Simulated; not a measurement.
# O6B2Gd2, r2SCAN: a self-consistent calculation at fixed positions

Program: an electronic-structure code (development build), plane waves with its own PAW datasets. The cell matches entry 4001742 of the Crystallography Open Database, at 0.998 times its volume per atom.

## Input

Lengths are in Å, energies in eV and positions fractional. Keys for the starting density, mixing and convergence are left out.

```yaml
crystal:
  lattice:
    - [4.11260484, 0.0, 0.0]
    - [-2.05630242, 3.56161932, 0.0]
    - [0.0, 0.0, 8.58616436]
  atoms:
    - { symbol: O, position: [0.148, 0.296, 0.25] }
    - { symbol: O, position: [0.852, 0.148, 0.75] }
    - { symbol: O, position: [0.704, 0.852, 0.25] }
    - { symbol: O, position: [0.852, 0.704, 0.75] }
    - { symbol: O, position: [0.148, 0.852, 0.25] }
    - { symbol: O, position: [0.296, 0.148, 0.75] }
    - { symbol: B, position: [0.3333, 0.6667, 0.25] }
    - { symbol: B, position: [0.6666, 0.3333, 0.75] }
    - { symbol: Gd, position: [0.0, 0.0, 0.0] }
    - { symbol: Gd, position: [0.0, 0.0, 0.5] }
kpoints:
  mp_grid: { grid: [5, 5, 2], shift: [0.0, 0.0, 0.0] }
magnetization:
  spin_polarized: false
scf:
  occupations: { method: fermi_dirac }
  lower_state_search: standard
hamiltonian:
  pseudopotentials: { kind: paw }
  xc: r2scan
basis:
  ecutwfc: 500
```

## Result

- Free energy: -22396.2547 eV per cell, -2239.6255 eV per atom (its zero depends on the PAW datasets)
- Energy extrapolated to zero smearing: -22396.0469 eV per cell
- Valence electrons: 78
- k-points at the start of the run: 18
- Spin: not polarised

Electrons near each atom are the smooth valence density's integral over a sphere (radii in Å: O 0.95, B 1.15, Gd 1.40). The spheres may overlap, only waves up to 11 Å⁻¹ are summed, and the values aren't ionic charges.

| Atom | Electrons |
|---|---|
| O 1 | 5.96 |
| O 2 | 5.96 |
| O 3 | 5.96 |
| O 4 | 5.96 |
| O 5 | 5.96 |
| O 6 | 5.96 |
| B 7 | 6.20 |
| B 8 | 6.20 |
| Gd 9 | 15.89 |
| Gd 10 | 15.89 |

Long-wave Fourier components of the smooth valence density, as its integral over the cell times exp(-iG·r), in electrons:

| h k l | d, Å | Re | Im |
|---|---|---|---|
| 0 0 2 | 4.293 | -9.19 | 0.00 |
| 1 0 0 | 3.562 | 31.5 | 0.00 |
| 1 -1 0 | 3.562 | 31.5 | 0.00 |
| 0 1 0 | 3.562 | 31.5 | 0.00 |
| 1 0 1 | 3.290 | -8.57 | 0.00 |
| 1 0 -1 | 3.290 | 8.57 | 0.00 |
| 1 -1 1 | 3.290 | 8.57 | 0.00 |
| 1 -1 -1 | 3.290 | -8.57 | 0.00 |
| 0 1 1 | 3.290 | 8.57 | 0.00 |
| 0 1 -1 | 3.290 | -8.57 | 0.00 |
| 1 0 2 | 2.741 | 13.2 | 0.00 |
| 1 0 -2 | 2.741 | 13.2 | 0.00 |
| 1 -1 2 | 2.741 | 13.2 | 0.00 |
| 1 -1 -2 | 2.741 | 13.2 | 0.00 |

This state isn't known to be the ground state.
